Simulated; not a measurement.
# TlS2Co2, r2SCAN: a self-consistent calculation at fixed positions

Program: an electronic-structure code (development build), plane waves with its own PAW datasets. The cell is a known structure type with other elements put in, then strained and with its atoms displaced. It was generated, and needn't be a real material.

## Input

Lengths are in Å, energies in eV and positions fractional. Keys for the starting density, mixing and convergence are left out.

```yaml
crystal:
  lattice:
    - [-0.041504, 3.80588, -0.016795]
    - [3.848159, -0.041504, -0.011495]
    - [1.923489, 1.911646, -6.625283]
  atoms:
    - { symbol: Tl, position: [0.041307, 0.037056, 0.014288] }
    - { symbol: S, position: [0.318579, 0.349324, 0.311433] }
    - { symbol: S, position: [0.692802, 0.682686, 0.67398] }
    - { symbol: Co, position: [0.701093, 0.264709, 0.48252] }
    - { symbol: Co, position: [0.229042, 0.729953, 0.520837] }
kpoints:
  mp_grid: { grid: [5, 5, 3], shift: [0.5, 0.0, 0.5] }
magnetization:
  spin_polarized: false
scf:
  occupations: { method: fermi_dirac, width: 0.0142 }
  lower_state_search: "off"
hamiltonian:
  pseudopotentials: { kind: paw }
  xc: r2scan
basis:
  ecutwfc: 500
```

## Result

- Free energy: -23534.1352 eV per cell, -4706.8270 eV per atom (its zero depends on the PAW datasets)
- Energy extrapolated to zero smearing: -23534.1329 eV per cell
- Valence electrons: 59
- k-points at the start of the run: 38
- Spin: not polarised

Electrons near each atom are the smooth valence density's integral over a sphere (radii in Å: Tl 1.40, S 1.32, Co 1.39). The spheres may overlap, only waves up to 11 Å⁻¹ are summed, and the values aren't ionic charges.

| Atom | Electrons |
|---|---|
| Tl 1 | 11.16 |
| S 2 | 5.53 |
| S 3 | 5.66 |
| Co 4 | 17.03 |
| Co 5 | 17.12 |

Long-wave Fourier components of the smooth valence density, as the integral over the cell of the density times exp(-iG·r), in electrons:

| h k l | d, Å | Re | Im |
|---|---|---|---|
| 0 0 1 | 6.611 | -24.6 | -0.85 |
| 0 1 1 | 3.700 | 3.59 | -2.43 |
| 0 1 0 | 3.688 | 1.64 | -1.62 |
| 1 0 1 | 3.665 | 8.68 | -1.68 |
| 1 0 0 | 3.648 | 2.97 | -2.55 |
| 0 0 2 | 3.305 | 29.1 | -2.26 |
| 0 1 2 | 2.907 | 14.2 | -2.72 |
| 1 0 2 | 2.893 | 2.75 | -4.13 |
| 0 1 -1 | 2.889 | 17.0 | -1.50 |
| 1 0 -1 | 2.868 | 10.4 | -1.69 |
| 1 -1 0 | 2.735 | -12.5 | -4.66 |
| 1 1 1 | 2.676 | -13.8 | -9.04 |
| 1 -1 1 | 2.529 | 25.9 | 3.42 |
| 1 -1 -1 | 2.526 | 26.0 | 5.18 |

This state isn't known to be the ground state. Spin polarisation was switched off, and a magnetic state may lie much lower.
